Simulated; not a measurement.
# As4B2Rb6, r2SCAN: a self-consistent calculation at fixed positions

Program: an electronic-structure code (development build), plane waves with its own PAW datasets. The cell is strained, with displaced atoms. It was generated, and needn't be a real material.

## Input

Lengths are in Å, energies in eV and positions fractional. Keys for the starting density, mixing and convergence are left out.

```yaml
crystal:
  lattice:
    - [4.792982, 4.400245, -0.021619]
    - [5.269621, -4.893496, -0.076951]
    - [3.664157, -0.227918, -9.020146]
  atoms:
    - { symbol: As, position: [0.107964, 0.660943, 0.619564] }
    - { symbol: As, position: [0.356325, 0.90884, 0.858533] }
    - { symbol: As, position: [0.910336, 0.353441, 0.363271] }
    - { symbol: As, position: [0.661917, 0.092237, 0.148461] }
    - { symbol: B, position: [0.217962, 0.798632, 0.74755] }
    - { symbol: B, position: [0.781294, 0.22735, 0.243747] }
    - { symbol: Rb, position: [0.148807, 0.830379, 0.245294] }
    - { symbol: Rb, position: [0.828867, 0.139208, 0.751772] }
    - { symbol: Rb, position: [0.347483, 0.242922, 0.524236] }
    - { symbol: Rb, position: [0.75331, 0.637817, 0.991551] }
    - { symbol: Rb, position: [0.633953, 0.738506, 0.487057] }
    - { symbol: Rb, position: [0.236597, 0.366658, 0.016679] }
kpoints:
  mp_grid: { grid: [3, 3, 2], shift: [0.0, 0.5, 0.5] }
magnetization:
  spin_polarized: false
scf:
  occupations: { method: methfessel_paxton, width: 0.0915 }
  lower_state_search: "off"
hamiltonian:
  pseudopotentials: { kind: paw }
  xc: r2scan
basis:
  ecutwfc: 500
```

## Result

- Free energy: -39444.2607 eV per cell, -3287.0217 eV per atom (its zero depends on the PAW datasets)
- Energy extrapolated to zero smearing: -39444.2607 eV per cell
- Valence electrons: 120
- k-points at the start of the run: 9
- Spin: not polarised

Electrons near each atom are the smooth valence density's integral over a sphere (radii in Å: As 1.40, B 1.15, Rb 1.40). The spheres may overlap, only waves up to 11 Å⁻¹ are summed, and the values aren't ionic charges.

| Atom | Electrons |
|---|---|
| As 1 | 14.05 |
| As 2 | 14.21 |
| As 3 | 14.11 |
| As 4 | 14.28 |
| B 5 | 2.61 |
| B 6 | 2.76 |
| Rb 7 | 7.47 |
| Rb 8 | 7.46 |
| Rb 9 | 7.47 |
| Rb 10 | 7.47 |
| Rb 11 | 7.48 |
| Rb 12 | 7.47 |

Long-wave Fourier components of the smooth valence density, as the integral over the cell of the density times exp(-iG·r), in electrons:

| h k l | d, Å | Re | Im |
|---|---|---|---|
| 0 0 1 | 8.983 | -1.91 | -1.33 |
| 0 1 0 | 6.857 | 7.10 | 1.46 |
| 0 1 1 | 6.430 | -4.65 | 1.87 |
| 1 0 0 | 6.275 | 7.22 | -0.33 |
| 1 0 1 | 5.891 | 6.92 | -1.23 |
| 1 1 1 | 4.962 | 0.33 | 0.07 |
| 0 1 -1 | 4.815 | 34.6 | -3.64 |
| 1 -1 0 | 4.629 | -37.2 | 1.74 |
| 1 1 0 | 4.629 | -3.34 | 0.41 |
| 1 0 -1 | 4.624 | -35.4 | 5.09 |
| 0 0 2 | 4.492 | 0.30 | -1.71 |
| 0 1 2 | 4.390 | -16.6 | 2.11 |
| 1 0 2 | 4.188 | -9.80 | -3.52 |
| 1 -1 -1 | 4.133 | -4.46 | -0.25 |

This state isn't known to be the ground state.
